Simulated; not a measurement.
# Ag2La2, a composed functional: a self-consistent calculation at fixed positions

Program: an electronic-structure code (development build), plane waves with its own PAW datasets. The cell is strained, with displaced atoms. It was generated, and needn't be a real material.

## Input

Lengths are in Å, energies in eV and positions fractional. Keys for the starting density, mixing and convergence are left out.

```yaml
crystal:
  lattice:
    - [7.483707, 0.046183, -0.048799]
    - [0.023092, 3.736538, -0.008805]
    - [-0.0244, -0.008805, 3.747564]
  atoms:
    - { symbol: Ag, position: [0.99381, 0.047128, 0.956389] }
    - { symbol: Ag, position: [0.498764, 0.983029, 0.020489] }
    - { symbol: La, position: [0.276148, 0.445699, 0.483559] }
    - { symbol: La, position: [0.738152, 0.541793, 0.53045] }
kpoints:
  mp_grid: { grid: [3, 5, 5], shift: [0.5, 0.0, 0.5] }
magnetization:
  spin_polarized: false
scf:
  occupations: { method: fermi_dirac, width: 0.0141 }
  lower_state_search: "off"
hamiltonian:
  pseudopotentials: { kind: paw }
  xc:
    exchange: { pbe: { weight: 1.0, kappa: 0.757, mu: 0.2117 } }
    correlation: pbe
basis:
  ecutwfc: 420
```

## Result

- Free energy: -27650.1191 eV per cell, -6912.5298 eV per atom (its zero depends on the PAW datasets)
- Energy extrapolated to zero smearing: -27650.1168 eV per cell
- Valence electrons: 60
- k-points at the start of the run: 38
- Spin: not polarised

Electrons near each atom are the smooth valence density's integral over a sphere (radii in Å: Ag 1.40, La 1.40). The spheres may overlap, only waves up to 11 Å⁻¹ are summed, and the values aren't ionic charges.

| Atom | Electrons |
|---|---|
| Ag 1 | 18.07 |
| Ag 2 | 18.20 |
| La 3 | 8.25 |
| La 4 | 8.25 |

Long-wave Fourier components of the smooth valence density, as its integral over the cell times exp(-iG·r), in electrons:

| h k l | d, Å | Re | Im |
|---|---|---|---|
| 1 0 0 | 7.483 | -2.18 | 0.65 |
| 0 0 1 | 3.747 | 17.5 | 2.56 |
| 2 0 0 | 3.741 | 18.4 | 2.32 |
| 0 1 0 | 3.736 | 17.8 | -3.11 |
| 1 0 -1 | 3.368 | 2.28 | -5.06 |
| 1 1 0 | 3.359 | -2.05 | -5.02 |
| 1 0 1 | 3.333 | -0.79 | 5.85 |
| 1 -1 0 | 3.326 | 3.10 | 5.48 |
| 2 0 -1 | 2.665 | 28.4 | -0.85 |
| 2 1 0 | 2.660 | 28.8 | -1.40 |
| 0 1 -1 | 2.652 | 26.8 | -2.99 |
| 0 1 1 | 2.640 | 28.3 | -0.53 |
| 2 0 1 | 2.631 | 27.9 | 1.80 |
| 2 -1 0 | 2.628 | 27.0 | 2.43 |

This state isn't known to be the ground state.
